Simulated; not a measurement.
# Bi2, LDA with spin-orbit coupling: a self-consistent calculation at fixed positions

Program: an electronic-structure code (development build), plane waves with its own PAW datasets. The cell matches entry 8100521 of the Crystallography Open Database, at 0.960 times its volume per atom.

## Input

Lengths are in Å, energies in eV and positions fractional. Keys for the starting density, mixing and convergence are left out.

```yaml
crystal:
  lattice:
    - [3.29127919, 3.01418779, 0.0]
    - [3.29127919, -3.01418779, 0.0]
    - [1.13545521, 0.0, -3.05119184]
  atoms:
    - { symbol: Bi, position: [0.2518, 0.2518, 0.851] }
    - { symbol: Bi, position: [0.7482, 0.7482, 0.149] }
kpoints:
  mp_grid: { grid: [4, 4, 6], shift: [0.5, 0.5, 0.0] }
magnetization:
  noncollinear: true
  spin_orbit: true
scf:
  occupations: { method: gaussian, width: 0.0495 }
hamiltonian:
  pseudopotentials: { kind: paw_fr }
  xc: lda
basis:
  ecutwfc: 420
```

## Result

- Free energy: -24251.4193 eV per cell, -12125.7097 eV per atom (its zero depends on the PAW datasets)
- Energy extrapolated to zero smearing: -24251.4186 eV per cell
- Valence electrons: 30
- k-points at the start of the run: 32
- Spin: spinor wavefunctions, with every site's spin moment under 0.01 μB

Electrons near each atom are the smooth valence density's integral over a sphere (radii in Å: Bi 1.40). The spheres may overlap, only waves up to 11 Å⁻¹ are summed, and the values aren't ionic charges.

| Atom | Electrons |
|---|---|
| Bi 1 | 12.90 |
| Bi 2 | 12.90 |

Long-wave Fourier components of the smooth valence density, as its integral over the cell times exp(-iG·r), in electrons:

| h k l | d, Å | Re | Im |
|---|---|---|---|
| 0 1 0 | 4.312 | -0.24 | 0.00 |
| 1 0 0 | 4.312 | -0.24 | 0.00 |
| 1 1 0 | 3.085 | -16.3 | 0.00 |
| 0 0 1 | 3.051 | 9.56 | 0.00 |
| 1 -1 0 | 3.014 | 15.9 | 0.00 |
| 1 0 1 | 2.838 | 11.9 | 0.00 |
| 0 1 1 | 2.838 | 11.9 | 0.00 |
| 1 1 1 | 2.688 | -8.49 | 0.00 |
| 0 1 -1 | 2.246 | -8.68 | 0.00 |
| 1 0 -1 | 2.246 | -8.68 | 0.00 |
| 0 2 0 | 2.156 | -9.99 | 0.00 |
| 2 0 0 | 2.156 | -9.99 | 0.00 |
| 1 -1 1 | 2.144 | 5.85 | 0.00 |
| 1 -1 -1 | 2.144 | 5.85 | 0.00 |

This state isn't known to be the ground state.
